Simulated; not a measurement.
# Au6Sn8Li2, PBE: a self-consistent calculation at fixed positions

Program: an electronic-structure code (development build), plane waves with its own PAW datasets. The cell is strained, with displaced atoms. It was generated, and needn't be a real material.

## Input

Lengths are in Å, energies in eV and positions fractional. Keys for the starting density, mixing and convergence are left out.

```yaml
crystal:
  lattice:
    - [4.727558, -0.093902, -0.066989]
    - [-2.445101, 4.055151, -0.100806]
    - [-0.307175, -0.711099, 20.794663]
  atoms:
    - { symbol: Au, position: [0.28926, 0.660725, 0.341951] }
    - { symbol: Au, position: [0.653403, 0.348092, 0.849582] }
    - { symbol: Sn, position: [0.013802, 0.007569, 0.024539] }
    - { symbol: Sn, position: [0.000112, 0.981944, 0.533276] }
    - { symbol: Au, position: [0.011874, 0.043374, 0.165522] }
    - { symbol: Au, position: [0.00437, 0.996946, 0.661739] }
    - { symbol: Au, position: [0.337857, 0.661997, 0.484478] }
    - { symbol: Au, position: [0.671382, 0.322877, 0.993174] }
    - { symbol: Sn, position: [0.688815, 0.370727, 0.406037] }
    - { symbol: Sn, position: [0.354031, 0.682189, 0.914464] }
    - { symbol: Sn, position: [0.996736, 0.006551, 0.294816] }
    - { symbol: Sn, position: [0.024464, 0.03087, 0.794217] }
    - { symbol: Sn, position: [0.673382, 0.341882, 0.127608] }
    - { symbol: Sn, position: [0.325247, 0.669914, 0.621156] }
    - { symbol: Li, position: [0.328638, 0.683628, 0.211656] }
    - { symbol: Li, position: [0.685272, 0.347587, 0.711292] }
kpoints:
  mp_grid: { grid: [5, 5, 1], shift: [0.5, 0.5, 0.0] }
magnetization:
  spin_polarized: false
scf:
  occupations: { method: fermi_dirac }
  lower_state_search: "off"
hamiltonian:
  pseudopotentials: { kind: paw }
  xc: pbe
basis:
  ecutwfc: 420
```

## Result

- Free energy: -127503.1197 eV per cell, -7968.9450 eV per atom (its zero depends on the PAW datasets)
- Energy extrapolated to zero smearing: -127503.0377 eV per cell
- Valence electrons: 232
- k-points at the start of the run: 13
- Spin: not polarised

Electrons near each atom are the smooth valence density's integral over a sphere (radii in Å: Au 1.40, Sn 1.40, Li 1.40). The spheres may overlap, only waves up to 11 Å⁻¹ are summed, and the values aren't ionic charges.

| Atom | Electrons |
|---|---|
| Au 1 | 17.86 |
| Au 2 | 17.81 |
| Sn 3 | 12.19 |
| Sn 4 | 12.21 |
| Au 5 | 17.92 |
| Au 6 | 17.95 |
| Au 7 | 17.83 |
| Au 8 | 17.90 |
| Sn 9 | 12.07 |
| Sn 10 | 12.07 |
| Sn 11 | 12.19 |
| Sn 12 | 12.16 |
| Sn 13 | 12.20 |
| Sn 14 | 12.21 |
| Li 15 | 2.66 |
| Li 16 | 2.57 |

Long-wave Fourier components of the smooth valence density, as its integral over the cell times exp(-iG·r), in electrons:

| h k l | d, Å | Re | Im |
|---|---|---|---|
| 0 0 1 | 20.752 | 0.51 | -2.02 |
| 0 0 2 | 10.376 | 14.7 | 6.31 |
| 0 0 3 | 6.917 | 3.09 | 3.80 |
| 0 0 4 | 5.188 | -18.5 | -0.48 |
| 0 0 5 | 4.150 | 3.90 | 0.93 |
| 1 -1 0 | 4.143 | 17.3 | -1.18 |
| 1 -1 1 | 4.069 | 7.02 | -26.9 |
| 1 -1 -1 | 4.056 | -6.30 | -36.8 |
| 0 1 0 | 3.999 | 14.7 | -3.04 |
| 1 0 0 | 3.995 | 21.6 | -4.03 |
| 0 1 -1 | 3.977 | 0.07 | -42.6 |
| 1 0 -1 | 3.967 | -0.53 | 38.2 |
| 1 0 1 | 3.879 | -8.44 | 30.6 |
| 0 1 1 | 3.877 | 3.68 | -36.6 |

This state isn't known to be the ground state.
